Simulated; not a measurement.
# InS4Cd, PBE: a self-consistent calculation at fixed positions

Program: an electronic-structure code (development build), plane waves with its own PAW datasets. The cell is a known structure type with other elements put in, then strained and with its atoms displaced. It was generated, and needn't be a real material.

## Input

Lengths are in Å, energies in eV and positions fractional. Keys for the starting density, mixing and convergence are left out.

```yaml
crystal:
  lattice:
    - [-0.066502, 0.007172, 4.328966]
    - [5.579886, -5.546944, 2.066818]
    - [5.763393, 5.663949, -2.243133]
  atoms:
    - { symbol: In, position: [0.954627, 0.976273, 0.972494] }
    - { symbol: S, position: [0.387199, 0.061245, 0.286522] }
    - { symbol: S, position: [0.518824, 0.291089, 0.973118] }
    - { symbol: S, position: [0.214925, 0.000646, 0.739558] }
    - { symbol: S, position: [0.852263, 0.740156, 0.026513] }
    - { symbol: Cd, position: [0.705831, 0.485524, 0.52501] }
kpoints:
  mp_grid: { grid: [5, 3, 3], shift: [0.0, 0.5, 0.0] }
magnetization:
  spin_polarized: false
scf:
  occupations: { method: fermi_dirac }
  lower_state_search: "off"
hamiltonian:
  pseudopotentials: { kind: paw }
  xc: pbe
basis:
  ecutwfc: 420
```

## Result

- Free energy: -17454.1493 eV per cell, -2909.0249 eV per atom (its zero depends on the PAW datasets)
- Energy extrapolated to zero smearing: -17453.9036 eV per cell
- Valence electrons: 57
- k-points at the start of the run: 23
- Spin: not polarised

Electrons near each atom are the smooth valence density's integral over a sphere (radii in Å: In 1.40, S 1.32, Cd 1.40). The spheres may overlap, only waves up to 11 Å⁻¹ are summed, and the values aren't ionic charges.

| Atom | Electrons |
|---|---|
| In 1 | 11.52 |
| S 2 | 4.81 |
| S 3 | 4.82 |
| S 4 | 4.94 |
| S 5 | 5.18 |
| Cd 6 | 18.47 |

Long-wave Fourier components of the smooth valence density, as its integral over the cell times exp(-iG·r), in electrons:

| h k l | d, Å | Re | Im |
|---|---|---|---|
| 0 0 1 | 8.058 | 2.21 | 5.04 |
| 0 1 0 | 7.892 | 1.68 | -1.79 |
| 0 1 1 | 5.669 | 24.6 | 3.13 |
| 0 1 -1 | 5.608 | 24.9 | 4.40 |
| 1 0 -1 | 4.085 | 13.3 | -11.6 |
| 1 0 0 | 4.043 | 1.14 | 15.1 |
| 1 1 -1 | 4.032 | -2.32 | 16.9 |
| 0 0 2 | 4.029 | 23.6 | -0.53 |
| 1 1 0 | 4.002 | 9.43 | -10.0 |
| 0 2 0 | 3.946 | 23.4 | 4.25 |
| 0 1 2 | 3.604 | -11.3 | 9.36 |
| 0 1 -2 | 3.573 | -14.9 | -6.94 |
| 0 2 1 | 3.559 | -16.5 | 6.32 |
| 0 2 -1 | 3.529 | -9.80 | -3.23 |

This state isn't known to be the ground state.
